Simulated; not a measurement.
# Bi2O4Br2Sr2, PBE: a self-consistent calculation at fixed positions

Program: an electronic-structure code (development build), plane waves with its own PAW datasets. The cell matches entry 1533333 of the Crystallography Open Database, at 1.006 times its volume per atom.

## Input

Lengths are in Å, energies in eV and positions fractional. Keys for the starting density, mixing and convergence are left out.

```yaml
crystal:
  lattice:
    - [5.778463, 0.0, 0.0]
    - [2.889232, -6.424378, 0.0]
    - [0.0, 0.0, -5.656634]
  atoms:
    - { symbol: Bi, position: [0.0796, 0.8408, 0.75] }
    - { symbol: Bi, position: [0.9204, 0.1592, 0.25] }
    - { symbol: O, position: [0.247, 0.0, 0.0] }
    - { symbol: O, position: [0.753, 0.0, 0.5] }
    - { symbol: O, position: [0.753, 0.0, 0.0] }
    - { symbol: O, position: [0.247, 0.0, 0.5] }
    - { symbol: Br, position: [0.7456, 0.5088, 0.75] }
    - { symbol: Br, position: [0.2544, 0.4912, 0.25] }
    - { symbol: Sr, position: [0.3943, 0.2114, 0.75] }
    - { symbol: Sr, position: [0.6057, 0.7886, 0.25] }
kpoints:
  mp_grid: { grid: [4, 3, 3], shift: [0.5, 0.0, 0.5] }
magnetization:
  spin_polarized: false
scf:
  occupations: { method: fermi_dirac }
  lower_state_search: "off"
hamiltonian:
  pseudopotentials: { kind: paw }
  xc: pbe
basis:
  ecutwfc: 420
```

## Result

- Free energy: -39726.9735 eV per cell, -3972.6974 eV per atom (its zero depends on the PAW datasets)
- Energy extrapolated to zero smearing: -39726.9735 eV per cell
- Valence electrons: 88
- k-points at the start of the run: 12
- Spin: not polarised

Electrons near each atom are the smooth valence density's integral over a sphere (radii in Å: Bi 1.40, O 0.95, Br 1.40, Sr 1.40). The spheres may overlap, only waves up to 11 Å⁻¹ are summed, and the values aren't ionic charges.

| Atom | Electrons |
|---|---|
| Bi 1 | 12.74 |
| Bi 2 | 12.74 |
| O 3 | 5.66 |
| O 4 | 5.66 |
| O 5 | 5.66 |
| O 6 | 5.66 |
| Br 7 | 6.09 |
| Br 8 | 6.09 |
| Sr 9 | 8.11 |
| Sr 10 | 8.11 |

Long-wave Fourier components of the smooth valence density, as the integral over the cell of the density times exp(-iG·r), in electrons:

| h k l | d, Å | Re | Im |
|---|---|---|---|
| 0 1 0 | 6.424 | 28.8 | 0.00 |
| 1 0 0 | 5.270 | 8.92 | 0.00 |
| 1 1 0 | 5.270 | 8.92 | 0.00 |
| 0 1 1 | 4.245 | -5.51 | 0.00 |
| 0 1 -1 | 4.245 | 5.51 | 0.00 |
| 1 0 1 | 3.856 | 8.41 | 0.00 |
| 1 0 -1 | 3.856 | -8.41 | 0.00 |
| 1 1 1 | 3.856 | -8.41 | 0.00 |
| 1 1 -1 | 3.856 | 8.41 | 0.00 |
| 1 2 0 | 3.441 | 6.41 | 0.00 |
| 1 -1 0 | 3.441 | 6.41 | 0.00 |
| 0 2 0 | 3.212 | 9.30 | 0.00 |
| 1 2 1 | 2.940 | -29.2 | 0.00 |
| 1 2 -1 | 2.940 | 29.2 | 0.00 |

This state isn't known to be the ground state.
